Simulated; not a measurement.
# As2Mg2Na2, BLYP: a self-consistent calculation at fixed positions

Program: an electronic-structure code (development build), plane waves with its own PAW datasets. The cell is strained, with displaced atoms. It was generated, and needn't be a real material.

## Input

Lengths are in Å, energies in eV and positions fractional. Keys for the starting density, mixing and convergence are left out.

```yaml
crystal:
  lattice:
    - [4.577261, 0.141685, 0.118001]
    - [0.141685, 4.436873, 0.006094]
    - [0.190479, 0.009836, 7.188864]
  atoms:
    - { symbol: As, position: [0.279248, 0.30854, 0.188496] }
    - { symbol: As, position: [0.752373, 0.704878, 0.845275] }
    - { symbol: Mg, position: [0.716389, 0.263, 0.011861] }
    - { symbol: Mg, position: [0.21664, 0.71055, 0.003942] }
    - { symbol: Na, position: [0.282773, 0.219974, 0.641152] }
    - { symbol: Na, position: [0.780953, 0.798889, 0.392861] }
kpoints:
  mp_grid: { grid: [4, 4, 3], shift: [0.5, 0.5, 0.0] }
magnetization:
  spin_polarized: false
scf:
  occupations: { method: fermi_dirac }
  lower_state_search: "off"
hamiltonian:
  pseudopotentials: { kind: paw }
  xc: blyp
basis:
  ecutwfc: 420
```

## Result

- Free energy: -16568.3306 eV per cell, -2761.3884 eV per atom (its zero depends on the PAW datasets)
- Energy extrapolated to zero smearing: -16568.3306 eV per cell
- Valence electrons: 68
- k-points at the start of the run: 24
- Spin: not polarised

Electrons near each atom are the smooth valence density's integral over a sphere (radii in Å: As 1.40, Mg 1.40, Na 1.40). The spheres may overlap, only waves up to 11 Å⁻¹ are summed, and the values aren't ionic charges.

| Atom | Electrons |
|---|---|
| As 1 | 14.31 |
| As 2 | 14.31 |
| Mg 3 | 9.32 |
| Mg 4 | 9.32 |
| Na 5 | 8.17 |
| Na 6 | 8.17 |

Long-wave Fourier components of the smooth valence density, as the integral over the cell of the density times exp(-iG·r), in electrons:

| h k l | d, Å | Re | Im |
|---|---|---|---|
| 0 0 1 | 7.182 | 19.8 | -1.09 |
| 1 0 0 | 4.566 | -2.20 | 0.21 |
| 0 1 0 | 4.430 | -7.03 | -0.11 |
| 1 0 1 | 3.947 | -11.3 | 1.42 |
| 0 1 1 | 3.771 | -18.5 | 2.08 |
| 0 1 -1 | 3.770 | 1.45 | 0.13 |
| 1 0 -1 | 3.765 | 9.14 | 0.94 |
| 0 0 2 | 3.591 | 3.00 | 1.09 |
| 1 1 0 | 3.284 | -18.6 | 10.5 |
| 1 -1 0 | 3.084 | 18.9 | -4.79 |
| 1 1 1 | 3.030 | 22.7 | -0.30 |
| 1 1 -1 | 2.945 | 4.18 | 4.25 |
| 1 0 2 | 2.897 | -26.1 | 10.1 |
| 1 -1 1 | 2.871 | -7.20 | -1.57 |

This state isn't known to be the ground state.
